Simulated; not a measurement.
# CmAs, LDA +U: a self-consistent calculation at fixed positions

Program: an electronic-structure code (development build), plane waves with its own PAW datasets. The cell is disordered. It was generated, and needn't be a real material.

## Input

Lengths are in Å, energies in eV and positions fractional. Keys for the starting density, mixing and convergence are left out.

```yaml
crystal:
  lattice:
    - [3.99508, -0.649525, 0.304002]
    - [0.32839, 3.389349, 0.950006]
    - [0.491625, 0.169033, 3.842674]
  atoms:
    - { symbol: Cm, position: [0.543266, 0.961891, 0.304306] }
    - { symbol: As, position: [0.976443, 0.543227, 0.774042] }
kpoints:
  mp_grid: { grid: [5, 5, 5], shift: [0.0, 0.5, 0.5] }
magnetization:
  spin_polarized: false
scf:
  occupations: { method: cold, width: 0.1114 }
hamiltonian:
  pseudopotentials: { kind: paw }
  xc: lda
  hubbard:
    projectors: all-electron-ortho-atomic
    sites: [{ species: Cm, l: f, u_eff: 3.2 }]
basis:
  ecutwfc: 420
```

## Result

- Free energy: -20550.1365 eV per cell, -10275.0682 eV per atom (its zero depends on the PAW datasets)
- Energy extrapolated to zero smearing: -20550.1363 eV per cell
- Valence electrons: 33
- k-points at the start of the run: 63
- Spin: not polarised

Electrons near each atom are the smooth valence density's integral over a sphere (radii in Å: Cm 1.40, As 1.40). The spheres may overlap, only waves up to 11 Å⁻¹ are summed, and the values aren't ionic charges.

| Atom | Electrons |
|---|---|
| Cm 1 | 15.60 |
| As 2 | 14.17 |

Eigenvalues of the Hubbard occupation matrices (for one spin):

- Cm 1 5f: 0.01 0.02 0.02 0.87 0.95 0.97 0.97

Long-wave Fourier components of the smooth valence density, as its integral over the cell times exp(-iG·r), in electrons:

| h k l | d, Å | Re | Im |
|---|---|---|---|
| 1 0 0 | 3.959 | -0.06 | 5.05 |
| 0 0 1 | 3.586 | -2.11 | 0.41 |
| 0 1 0 | 3.329 | -0.09 | 5.43 |
| 1 0 1 | 3.002 | 5.61 | 18.0 |
| 0 1 1 | 2.989 | -5.14 | -18.9 |
| 1 -1 0 | 2.700 | -16.1 | 0.41 |
| 1 1 1 | 2.484 | 0.45 | -1.15 |
| 1 1 0 | 2.419 | -15.9 | 1.26 |
| 1 0 -1 | 2.410 | 2.97 | -15.4 |
| 1 -1 -1 | 2.297 | -5.56 | -0.04 |
| 0 1 -1 | 2.113 | -2.44 | 12.5 |
| 1 -1 1 | 2.040 | 6.26 | -3.15 |
| 2 0 0 | 1.979 | 11.3 | -0.78 |
| 2 0 1 | 1.918 | -4.96 | 3.45 |

This state isn't known to be the ground state.
